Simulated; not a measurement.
# Cr3Se2Pb2, LDA +U: a self-consistent calculation at fixed positions

Program: an electronic-structure code (development build), plane waves with its own PAW datasets. The cell is a known structure type with other elements put in, at an estimated volume. It was generated, and needn't be a real material.

## Input

Lengths are in Å, energies in eV and positions fractional. Keys for the starting density, mixing and convergence are left out.

```yaml
crystal:
  lattice:
    - [2.862685, 4.95831, 0.0]
    - [-2.862685, 4.95831, 0.0]
    - [0.0, -3.30554, 4.854133]
  atoms:
    - { symbol: Cr, position: [0.0, 0.0, 0.5], spin: 3, spin_axis: [0.92793, -0.19313, -0.31883] }
    - { symbol: Cr, position: [0.5, 0.0, 0.5], spin: 3, spin_axis: [0.89936, 0.00096, 0.4372] }
    - { symbol: Cr, position: [0.0, 0.5, 0.5], spin: 3, spin_axis: [0.9333, -0.19228, 0.30328] }
    - { symbol: Se, position: [0.2809, 0.2809, 0.8427] }
    - { symbol: Se, position: [0.7191, 0.7191, 0.1573] }
    - { symbol: Pb, position: [0.5, 0.5, 0.5] }
    - { symbol: Pb, position: [0.0, 0.0, 0.0] }
kpoints:
  mp_grid: { grid: [4, 4, 4], shift: [0.0, 0.0, 0.0] }
magnetization:
  noncollinear: true
  spin_orbit: false
scf:
  occupations: { method: fermi_dirac }
hamiltonian:
  pseudopotentials: { kind: paw }
  xc: lda
  hubbard:
    sites: [{ species: Cr, l: d, u_eff: 5.57 }]
    projectors: all-electron-ortho-atomic
basis:
  ecutwfc: 420
```

## Result

- Free energy: -43930.5903 eV per cell, -6275.7986 eV per atom (its zero depends on the PAW datasets)
- Energy extrapolated to zero smearing: -43930.5516 eV per cell
- Valence electrons: 102
- k-points at the start of the run: 36
- Spin: spinor wavefunctions
- Total spin moment of the cell: about (0.0, 0.0, 0.0) μB

Electrons near each atom are the smooth valence density's integral over a sphere (radii in Å: Cr 1.40, Se 1.40, Pb 1.40). The spheres may overlap, only waves up to 11 Å⁻¹ are summed, and the values aren't ionic charges. The spin moments are the program's own, under a smooth weight round each atom that overlaps its neighbours', so an atom can show some of a neighbour's spin and they needn't add up to the total.

| Atom | Electrons | Spin moment (x, y, z), μB |
|---|---|---|
| Cr 1 | 13.54 | -1.04, -0.04, -3.31 |
| Cr 2 | 13.54 | -0.96, 2.58, 2.11 |
| Cr 3 | 13.54 | 2.01, -2.57, 1.18 |
| Se 4 | 15.34 | 0.00, 0.00, 0.00 |
| Se 5 | 15.34 | 0.00, 0.00, 0.00 |
| Pb 6 | 12.16 | 0.00, 0.00, 0.00 |
| Pb 7 | 12.04 | 0.00, 0.00, 0.00 |

Eigenvalues of the Hubbard occupation matrices (spin and orbital together):

- Cr 1 3d: 0.02 0.06 0.07 0.07 0.19 0.77 0.93 0.96 0.96 0.97
- Cr 2 3d: 0.02 0.06 0.07 0.07 0.19 0.77 0.93 0.96 0.96 0.97
- Cr 3 3d: 0.02 0.06 0.07 0.07 0.19 0.77 0.93 0.96 0.96 0.97

Long-wave Fourier components of the smooth valence density, as its integral over the cell times exp(-iG·r), in electrons:

| h k l | d, Å | Re | Im |
|---|---|---|---|
| 0 0 1 | 4.854 | -20.5 | 0.00 |
| 0 1 0 | 4.694 | 6.45 | 0.00 |
| 1 0 0 | 4.694 | 6.45 | 0.00 |
| 1 1 -1 | 4.694 | 6.45 | 0.00 |
| 0 1 -1 | 4.098 | -15.5 | 0.00 |
| 1 0 -1 | 4.098 | -15.5 | 0.00 |
| 1 1 0 | 4.098 | -15.5 | 0.00 |
| 0 1 1 | 2.934 | 20.6 | 0.00 |
| 1 0 1 | 2.934 | 20.6 | 0.00 |
| 1 1 -2 | 2.934 | 20.6 | 0.00 |
| 1 -1 0 | 2.863 | 26.2 | 0.00 |
| 1 2 -1 | 2.863 | 26.2 | 0.00 |
| 2 1 -1 | 2.863 | 26.2 | 0.00 |
| 0 1 -2 | 2.511 | -7.62 | 0.00 |

This state isn't known to be the ground state.
